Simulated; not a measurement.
# Rh2SnCuCd2F4, PBE: a self-consistent calculation at fixed positions

Program: an electronic-structure code (development build), plane waves with its own PAW datasets. The cell is a stack of two films. It was generated, and needn't be a real material.

## Input

Lengths are in Å, energies in eV and positions fractional. Keys for the starting density, mixing and convergence are left out.

```yaml
crystal:
  lattice:
    - [4.060022, 0.079486, -0.137552]
    - [0.11241, 5.707937, 0.040837]
    - [-0.207698, 0.043602, 6.207377]
  atoms:
    - { symbol: Rh, position: [0.980984, 0.264982, 0.205406] }
    - { symbol: Rh, position: [0.965128, 0.742969, 0.215043] }
    - { symbol: Sn, position: [0.463024, 0.492254, 0.188332] }
    - { symbol: Cu, position: [0.445098, 0.975975, 0.213342] }
    - { symbol: Cd, position: [0.201507, 0.685671, 0.563359] }
    - { symbol: Cd, position: [0.768003, 0.215991, 0.817159] }
    - { symbol: F, position: [0.736311, 0.916394, 0.594301] }
    - { symbol: F, position: [0.224224, 0.45134, 0.815609] }
    - { symbol: F, position: [0.696173, 0.444117, 0.534623] }
    - { symbol: F, position: [0.327097, 0.941635, 0.83244] }
kpoints:
  mp_grid: { grid: [5, 3, 3], shift: [0.5, 0.0, 0.5] }
magnetization:
  spin_polarized: false
scf:
  occupations: { method: cold, width: 0.1057 }
  lower_state_search: "off"
hamiltonian:
  pseudopotentials: { kind: paw }
  xc: pbe
basis:
  ecutwfc: 420
```

## Result

- Free energy: -45193.1183 eV per cell, -4519.3118 eV per atom (its zero depends on the PAW datasets)
- Energy extrapolated to zero smearing: -45193.1169 eV per cell
- Valence electrons: 135
- k-points at the start of the run: 23
- Spin: not polarised

Electrons near each atom are the smooth valence density's integral over a sphere (radii in Å: Rh 1.40, Sn 1.40, Cu 1.40, Cd 1.40, F 0.96). The spheres may overlap, only waves up to 11 Å⁻¹ are summed, and the values aren't ionic charges.

| Atom | Electrons |
|---|---|
| Rh 1 | 16.51 |
| Rh 2 | 16.59 |
| Sn 3 | 12.73 |
| Cu 4 | 18.63 |
| Cd 5 | 18.99 |
| Cd 6 | 18.72 |
| F 7 | 6.67 |
| F 8 | 6.73 |
| F 9 | 6.72 |
| F 10 | 6.65 |

Long-wave Fourier components of the smooth valence density, as its integral over the cell times exp(-iG·r), in electrons:

| h k l | d, Å | Re | Im |
|---|---|---|---|
| 0 0 1 | 6.196 | 0.86 | -17.3 |
| 0 1 0 | 5.704 | -0.17 | 2.56 |
| 0 1 1 | 4.231 | 17.5 | -23.0 |
| 0 1 -1 | 4.163 | -0.97 | -18.2 |
| 1 0 0 | 4.051 | 2.84 | -2.43 |
| 1 0 -1 | 3.501 | 2.89 | 2.35 |
| 1 1 0 | 3.367 | 14.7 | 5.32 |
| 1 0 1 | 3.290 | -8.34 | 3.27 |
| 1 -1 0 | 3.242 | -35.4 | 5.81 |
| 0 0 2 | 3.098 | -37.5 | -21.1 |
| 1 1 -1 | 3.018 | 4.25 | -29.5 |
| 1 -1 -1 | 2.950 | 12.3 | 13.8 |
| 1 1 1 | 2.902 | -17.0 | 10.4 |
| 0 2 0 | 2.852 | -4.90 | 5.88 |

This state isn't known to be the ground state.
